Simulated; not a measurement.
# BrHf2O4Yb, LDA +U: a self-consistent calculation at fixed positions

Program: an electronic-structure code (development build), plane waves with its own PAW datasets. The cell is a known structure type with other elements put in, then strained and with its atoms displaced. It was generated, and needn't be a real material.

## Input

Lengths are in Å, energies in eV and positions fractional. Keys for the starting density, mixing and convergence are left out.

```yaml
crystal:
  lattice:
    - [3.566386, -0.055757, -6.2e-05]
    - [-0.055757, 3.633717, 0.014293]
    - [-0.000147, 0.033905, 8.692839]
  atoms:
    - { symbol: Br, position: [0.000107, 0.979944, 0.52412] }
    - { symbol: Hf, position: [0.471198, 0.46134, 0.763022] }
    - { symbol: Hf, position: [0.444141, 0.555925, 0.305808] }
    - { symbol: O, position: [0.497688, 0.003784, 0.858731] }
    - { symbol: O, position: [0.942905, 0.568874, 0.873974] }
    - { symbol: O, position: [0.53685, 0.06515, 0.134322] }
    - { symbol: O, position: [0.996631, 0.466976, 0.171093] }
    - { symbol: Yb, position: [0.025896, 0.950584, 0.019893] }
kpoints:
  mp_grid: { grid: [5, 5, 2], shift: [0.0, 0.5, 0.0] }
magnetization:
  spin_polarized: true
scf:
  occupations: { method: fermi_dirac }
hamiltonian:
  pseudopotentials: { kind: paw }
  xc: lda
  hubbard:
    projectors: all-electron-ortho-atomic
    sites:
      - { species: Yb, l: f, u_eff: 6.74 }
      - { species: O, l: p, u_eff: 0.0 }
    v: [{ species: [Yb, O], l: [f, p], v: 1.43, r_cut: 2.284 }]
basis:
  ecutwfc: 420
```

## Result

- Free energy: -49436.3407 eV per cell, -6179.5426 eV per atom (its zero depends on the PAW datasets)
- Energy extrapolated to zero smearing: -49436.2588 eV per cell
- Valence electrons: 107
- k-points at the start of the run: 26
- Spin: collinear
- Total spin moment of the cell: about -0.8 μB

Electrons near each atom are the smooth valence density's integral over a sphere (radii in Å: Br 1.40, Hf 1.40, O 0.95, Yb 1.40). The spheres may overlap, only waves up to 11 Å⁻¹ are summed, and the values aren't ionic charges. The spin moments are the program's own, from other spheres that don't overlap.

| Atom | Electrons | Spin moment, μB |
|---|---|---|
| Br 1 | 6.08 | 0.00 |
| Hf 2 | 24.62 | 0.00 |
| Hf 3 | 23.98 | 0.00 |
| O 4 | 5.89 | -0.01 |
| O 5 | 5.89 | -0.01 |
| O 6 | 5.73 | -0.02 |
| O 7 | 5.75 | -0.01 |
| Yb 8 | 22.89 | -0.81 |

Long-wave Fourier components of the smooth valence density, as its integral over the cell times exp(-iG·r), in electrons:

| h k l | d, Å | Re | Im |
|---|---|---|---|
| 0 0 1 | 8.693 | 24.3 | -1.31 |
| 0 0 2 | 4.346 | -17.9 | 11.4 |
| 0 1 0 | 3.632 | -15.7 | 6.96 |
| 1 0 0 | 3.565 | -15.7 | -10.1 |
| 0 1 1 | 3.361 | 25.8 | 0.14 |
| 0 1 -1 | 3.342 | 11.0 | 3.69 |
| 1 0 1 | 3.299 | 14.2 | -3.68 |
| 1 0 -1 | 3.298 | 20.7 | 5.73 |
| 0 0 3 | 2.897 | 7.76 | -9.74 |
| 0 1 2 | 2.798 | 39.7 | -11.9 |
| 0 1 -2 | 2.776 | 51.1 | 22.2 |
| 1 0 2 | 2.757 | 46.9 | -12.0 |
| 1 0 -2 | 2.756 | 40.6 | 21.2 |
| 1 -1 0 | 2.585 | 27.9 | -0.97 |

This state isn't known to be the ground state.
